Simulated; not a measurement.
# Ag4La4, PBE: a self-consistent calculation at fixed positions

Program: an electronic-structure code (development build), plane waves with its own PAW datasets. The cell is strained, with displaced atoms. It was generated, and needn't be a real material.

## Input

Lengths are in Å, energies in eV and positions fractional. Keys for the starting density, mixing and convergence are left out.

```yaml
crystal:
  lattice:
    - [3.673114, -0.011422, -3.697807]
    - [0.003529, 7.384113, 0.026373]
    - [3.66818, 0.014951, 3.692872]
  atoms:
    - { symbol: Ag, position: [0.032603, 0.015242, 0.002067] }
    - { symbol: Ag, position: [0.993839, 0.507293, 0.991617] }
    - { symbol: Ag, position: [0.4952, 0.999285, 0.477078] }
    - { symbol: Ag, position: [0.466296, 0.470808, 0.479275] }
    - { symbol: La, position: [0.982188, 0.236248, 0.504357] }
    - { symbol: La, position: [0.931846, 0.754588, 0.515706] }
    - { symbol: La, position: [0.543918, 0.260562, 0.994105] }
    - { symbol: La, position: [0.458463, 0.735831, 0.012273] }
kpoints:
  mp_grid: { grid: [4, 3, 4], shift: [0.0, 0.0, 0.5] }
magnetization:
  spin_polarized: false
scf:
  occupations: { method: fermi_dirac }
  lower_state_search: "off"
hamiltonian:
  pseudopotentials: { kind: paw }
  xc: pbe
basis:
  ecutwfc: 420
```

## Result

- Free energy: -55363.7932 eV per cell, -6920.4742 eV per atom (its zero depends on the PAW datasets)
- Energy extrapolated to zero smearing: -55363.6483 eV per cell
- Valence electrons: 120
- k-points at the start of the run: 24
- Spin: not polarised

Electrons near each atom are the smooth valence density's integral over a sphere (radii in Å: Ag 1.40, La 1.40). The spheres may overlap, only waves up to 11 Å⁻¹ are summed, and the values aren't ionic charges.

| Atom | Electrons |
|---|---|
| Ag 1 | 18.17 |
| Ag 2 | 18.19 |
| Ag 3 | 18.18 |
| Ag 4 | 18.18 |
| La 5 | 8.30 |
| La 6 | 8.27 |
| La 7 | 8.30 |
| La 8 | 8.28 |

Long-wave Fourier components of the smooth valence density, as its integral over the cell times exp(-iG·r), in electrons:

| h k l | d, Å | Re | Im |
|---|---|---|---|
| 0 1 0 | 7.384 | -0.13 | -4.01 |
| 1 0 0 | 5.212 | -0.17 | -2.55 |
| 0 0 1 | 5.205 | 0.29 | -3.20 |
| 1 -1 0 | 4.267 | 0.19 | -2.23 |
| 0 1 1 | 4.266 | -2.10 | 0.74 |
| 1 1 0 | 4.249 | 1.20 | 0.59 |
| 0 1 -1 | 4.243 | -1.82 | 3.11 |
| 1 0 -1 | 3.695 | 36.9 | -7.04 |
| 0 2 0 | 3.692 | 34.9 | 0.37 |
| 1 0 1 | 3.671 | 35.1 | 3.62 |
| 1 -1 -1 | 3.314 | -4.54 | -2.67 |
| 1 1 -1 | 3.295 | 4.61 | -7.47 |
| 1 1 1 | 3.288 | 4.15 | -9.01 |
| 1 -1 1 | 3.286 | -2.80 | -3.61 |

This state isn't known to be the ground state.
